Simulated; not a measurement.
# Li4C4N4, PBE: a self-consistent calculation at fixed positions

Program: an electronic-structure code (development build), plane waves with its own PAW datasets. The cell is a slab in vacuum. It was generated, and needn't be a real material.

## Input

Lengths are in Å, energies in eV and positions fractional. Keys for the starting density, mixing and convergence are left out.

```yaml
crystal:
  lattice:
    - [3.82419, 0.0, 0.0]
    - [0.172782, 6.275712, 0.0]
    - [0.0, 0.0, 20.984186]
  atoms:
    - { symbol: Li, position: [0.245871, 0.441807, 0.160268] }
    - { symbol: Li, position: [0.769341, 0.508954, 0.26719] }
    - { symbol: Li, position: [0.750959, 0.967586, 0.051346] }
    - { symbol: Li, position: [0.23207, 0.990217, 0.371427] }
    - { symbol: C, position: [0.25854, 0.25097, 0.0805] }
    - { symbol: C, position: [0.74277, 0.699413, 0.341823] }
    - { symbol: C, position: [0.75361, 0.742188, 0.131327] }
    - { symbol: C, position: [0.254592, 0.202439, 0.290705] }
    - { symbol: "N", position: [0.261493, 0.12689, 0.040128] }
    - { symbol: "N", position: [0.769782, 0.810534, 0.382456] }
    - { symbol: "N", position: [0.760595, 0.618874, 0.174001] }
    - { symbol: "N", position: [0.261581, 0.326165, 0.251119] }
kpoints:
  mp_grid: { grid: [5, 3, 1], shift: [0.5, 0.5, 0.0] }
magnetization:
  spin_polarized: false
scf:
  occupations: { method: fermi_dirac }
  lower_state_search: "off"
hamiltonian:
  pseudopotentials: { kind: paw }
  xc: pbe
basis:
  ecutwfc: 420
```

## Result

- Free energy: -3360.4397 eV per cell, -280.0366 eV per atom (its zero depends on the PAW datasets)
- Energy extrapolated to zero smearing: -3360.4397 eV per cell
- Valence electrons: 48
- k-points at the start of the run: 8
- Spin: not polarised

Electrons near each atom are the smooth valence density's integral over a sphere (radii in Å: Li 1.40, C 1.06, N 1.02). The spheres may overlap, only waves up to 11 Å⁻¹ are summed, and the values aren't ionic charges.

| Atom | Electrons |
|---|---|
| Li 1 | 3.04 |
| Li 2 | 3.07 |
| Li 3 | 2.69 |
| Li 4 | 2.65 |
| C 5 | 4.60 |
| C 6 | 4.80 |
| C 7 | 4.44 |
| C 8 | 4.63 |
| N 9 | 5.37 |
| N 10 | 5.47 |
| N 11 | 5.32 |
| N 12 | 5.43 |

Long-wave Fourier components of the smooth valence density, as the integral over the cell of the density times exp(-iG·r), in electrons:

| h k l | d, Å | Re | Im |
|---|---|---|---|
| 0 0 1 | 20.984 | 8.40 | -34.4 |
| 0 0 2 | 10.492 | -8.01 | -3.94 |
| 0 0 3 | 6.995 | 6.78 | -7.11 |
| 0 1 0 | 6.276 | -0.83 | -0.08 |
| 0 1 1 | 6.013 | 1.05 | -1.72 |
| 0 1 -1 | 6.013 | -0.72 | -11.9 |
| 0 1 2 | 5.386 | 6.66 | 4.76 |
| 0 1 -2 | 5.386 | 16.1 | -5.09 |
| 0 0 4 | 5.246 | -5.39 | -8.40 |
| 0 1 3 | 4.671 | 16.6 | -13.4 |
| 0 1 -3 | 4.671 | 4.06 | 6.49 |
| 0 0 5 | 4.197 | 0.31 | -0.28 |
| 0 1 4 | 4.025 | -10.0 | -21.9 |
| 0 1 -4 | 4.025 | 6.32 | -6.28 |

This state isn't known to be the ground state.
